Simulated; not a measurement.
# TbCd2, a composed functional: a self-consistent calculation at fixed positions

Program: an electronic-structure code (development build), plane waves with its own PAW datasets. The cell is a slab in vacuum. It was generated, and needn't be a real material.

## Input

Lengths are in Å, energies in eV and positions fractional. Keys for the starting density, mixing and convergence are left out.

```yaml
crystal:
  lattice:
    - [4.843804, 0.0, 0.0]
    - [-0.052528, -3.513215, 0.0]
    - [0.0, 0.0, 19.80331211]
  atoms:
    - { symbol: Tb, position: [0.232695, 0.975941, 0.5015368] }
    - { symbol: Cd, position: [0.738078, 0.52275, 0.57077887] }
    - { symbol: Cd, position: [0.7332, 0.487168, 0.42922113] }
kpoints:
  mp_grid: { grid: [4, 5, 1], shift: [0.0, 0.0, 0.0] }
magnetization:
  spin_polarized: false
scf:
  occupations: { method: fermi_dirac, width: 0.0117 }
  lower_state_search: "off"
hamiltonian:
  pseudopotentials: { kind: paw }
  xc: { exchange: slater, correlation: lda }
efield:
  axis: 3
  dipole_correction: true
  amplitude: 0.177
basis:
  ecutwfc: 420
```

## Result

- Free energy: -25962.9416 eV per cell, -8654.3139 eV per atom (its zero depends on the PAW datasets)
- Energy extrapolated to zero smearing: -25962.9180 eV per cell
- Valence electrons: 59
- k-points at the start of the run: 11
- Spin: not polarised

Electrons near each atom are the smooth valence density's integral over a sphere (radii in Å: Tb 1.40, Cd 1.40). The spheres may overlap, only waves up to 11 Å⁻¹ are summed, and the values aren't ionic charges.

| Atom | Electrons |
|---|---|
| Tb 1 | 16.86 |
| Cd 2 | 18.74 |
| Cd 3 | 18.73 |

Long-wave Fourier components of the smooth valence density, as its integral over the cell times exp(-iG·r), in electrons:

| h k l | d, Å | Re | Im |
|---|---|---|---|
| 0 0 1 | 19.803 | -54.4 | 0.16 |
| 0 0 2 | 9.902 | 42.0 | -0.32 |
| 0 0 3 | 6.601 | -25.3 | 0.47 |
| 0 0 4 | 4.951 | 8.41 | -0.60 |
| 1 0 0 | 4.843 | -1.39 | 18.6 |
| 1 0 1 | 4.705 | 1.22 | -15.0 |
| 1 0 -1 | 4.705 | 0.97 | -15.4 |
| 1 0 2 | 4.351 | -0.52 | 5.64 |
| 1 0 -2 | 4.351 | -0.03 | 6.48 |
| 0 0 5 | 3.961 | 5.03 | 0.69 |
| 1 0 3 | 3.905 | -0.48 | 6.85 |
| 1 0 -3 | 3.905 | -1.18 | 5.83 |
| 0 1 0 | 3.513 | -16.6 | 2.87 |
| 1 0 4 | 3.462 | 1.49 | -19.3 |

This state isn't known to be the ground state.
